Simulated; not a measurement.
# Ir2P, revPBE: a self-consistent calculation at fixed positions

Program: an electronic-structure code (development build), plane waves with its own PAW datasets. The cell matches entry 9009054 of the Crystallography Open Database, at 1.014 times its volume per atom.

## Input

Lengths are in Å, energies in eV and positions fractional. Keys for the starting density, mixing and convergence are left out.

```yaml
crystal:
  lattice:
    - [0.0, 2.78055358, 2.78055358]
    - [2.78055358, 0.0, 2.78055358]
    - [2.78055358, 2.78055358, 0.0]
  atoms:
    - { symbol: Ir, position: [0.25, 0.25, 0.25] }
    - { symbol: Ir, position: [0.75, 0.75, 0.75] }
    - { symbol: P, position: [0.0, 0.0, 0.0] }
kpoints:
  mp_grid: { grid: [6, 6, 6], shift: [0.0, 0.0, 0.0] }
magnetization:
  spin_polarized: false
scf:
  occupations: { method: fermi_dirac, width: 0.1394 }
  lower_state_search: "off"
hamiltonian:
  pseudopotentials: { kind: paw }
  xc: revpbe
basis:
  ecutwfc: 420
```

## Result

- Free energy: -24648.9392 eV per cell, -8216.3131 eV per atom (its zero depends on the PAW datasets)
- Energy extrapolated to zero smearing: -24648.9043 eV per cell
- Valence electrons: 39
- k-points at the start of the run: 16
- Spin: not polarised

Electrons near each atom are the smooth valence density's integral over a sphere (radii in Å: Ir 1.40, P 1.39). The spheres may overlap, only waves up to 11 Å⁻¹ are summed, and the values aren't ionic charges.

| Atom | Electrons |
|---|---|
| Ir 1 | 16.33 |
| Ir 2 | 16.33 |
| P 3 | 5.70 |

Long-wave Fourier components of the smooth valence density, as its integral over the cell times exp(-iG·r), in electrons:

| h k l | d, Å | Re | Im |
|---|---|---|---|
| 0 0 1 | 3.211 | 1.97 | 0.00 |
| 0 1 0 | 3.211 | 1.97 | 0.00 |
| 1 0 0 | 3.211 | 1.97 | 0.00 |
| 1 1 1 | 3.211 | 1.97 | 0.00 |
| 0 1 1 | 2.781 | -16.9 | 0.00 |
| 1 0 1 | 2.781 | -16.9 | 0.00 |
| 1 1 0 | 2.781 | -16.9 | 0.00 |
| 0 1 -1 | 1.966 | 11.3 | 0.00 |
| 1 0 -1 | 1.966 | 11.3 | 0.00 |
| 1 1 2 | 1.966 | 11.3 | 0.00 |
| 1 2 1 | 1.966 | 11.3 | 0.00 |
| 1 -1 0 | 1.966 | 11.3 | 0.00 |
| 2 1 1 | 1.966 | 11.3 | 0.00 |
| 0 1 2 | 1.677 | -0.18 | 0.00 |

This state isn't known to be the ground state.
